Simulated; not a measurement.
# Sb4Te4Se2, a composed functional: a self-consistent calculation at fixed positions

Program: an electronic-structure code (development build), plane waves with its own PAW datasets. The cell is a slab in vacuum. It was generated, and needn't be a real material.

## Input

Lengths are in Å, energies in eV and positions fractional. Keys for the starting density, mixing and convergence are left out.

```yaml
crystal:
  lattice:
    - [4.255385, 0.0, 0.0]
    - [-2.117831, -13.228098, 0.0]
    - [0.0, 0.0, 21.58491617]
  atoms:
    - { symbol: Sb, position: [0.573038, 0.030201, 0.48003335] }
    - { symbol: Sb, position: [0.034702, 0.864002, 0.60620649] }
    - { symbol: Sb, position: [0.942446, 0.760027, 0.39379352] }
    - { symbol: Sb, position: [0.245629, 0.576056, 0.53896766] }
    - { symbol: Te, position: [0.674313, 0.240584, 0.41177908] }
    - { symbol: Te, position: [0.035124, 0.076635, 0.54420109] }
    - { symbol: Te, position: [0.796896, 0.524141, 0.425252] }
    - { symbol: Te, position: [0.24472, 0.354174, 0.57287044] }
    - { symbol: Se, position: [0.859201, 0.606047, 0.60136384] }
    - { symbol: Se, position: [0.500577, 0.77845, 0.49547923] }
kpoints:
  mp_grid: { grid: [4, 2, 1], shift: [0.0, 0.5, 0.0] }
magnetization:
  spin_polarized: false
scf:
  occupations: { method: methfessel_paxton, width: 0.1385 }
  lower_state_search: "off"
hamiltonian:
  pseudopotentials: { kind: paw }
  xc:
    exchange: { pbe: { weight: 1.0, kappa: 0.625, mu: 0.1976 } }
    correlation: lyp
efield:
  axis: 3
  dipole_correction: true
  amplitude: 0.215
basis:
  ecutwfc: 420
```

## Result

- Free energy: -64543.7821 eV per cell, -6454.3782 eV per atom (its zero depends on the PAW datasets)
- Energy extrapolated to zero smearing: -64543.7821 eV per cell
- Valence electrons: 156
- k-points at the start of the run: 4
- Spin: not polarised

Electrons near each atom are the smooth valence density's integral over a sphere (radii in Å: Sb 1.40, Te 1.40, Se 1.40). The spheres may overlap, only waves up to 11 Å⁻¹ are summed, and the values aren't ionic charges.

| Atom | Electrons |
|---|---|
| Sb 1 | 13.20 |
| Sb 2 | 12.78 |
| Sb 3 | 12.81 |
| Sb 4 | 13.19 |
| Te 5 | 13.86 |
| Te 6 | 14.24 |
| Te 7 | 13.92 |
| Te 8 | 13.87 |
| Se 9 | 15.18 |
| Se 10 | 14.75 |

Long-wave Fourier components of the smooth valence density, as the integral over the cell of the density times exp(-iG·r), in electrons:

| h k l | d, Å | Re | Im |
|---|---|---|---|
| 0 0 1 | 21.585 | -138 | 6.46 |
| 0 1 0 | 13.228 | -7.95 | 21.6 |
| 0 1 1 | 11.279 | 0.70 | -18.6 |
| 0 1 -1 | 11.279 | 10.2 | -16.6 |
| 0 0 2 | 10.793 | 90.8 | -11.1 |
| 0 1 2 | 8.362 | 8.23 | 10.1 |
| 0 1 -2 | 8.362 | -5.74 | 6.21 |
| 0 0 3 | 7.195 | -34.4 | 12.9 |
| 0 2 0 | 6.614 | -1.52 | -13.7 |
| 0 2 1 | 6.324 | -3.39 | 25.2 |
| 0 2 -1 | 6.324 | 0.79 | 2.47 |
| 0 1 3 | 6.321 | -15.5 | -1.89 |
| 0 1 -3 | 6.321 | -4.70 | 3.67 |
| 0 2 2 | 5.639 | 10.7 | -31.3 |

This state isn't known to be the ground state.
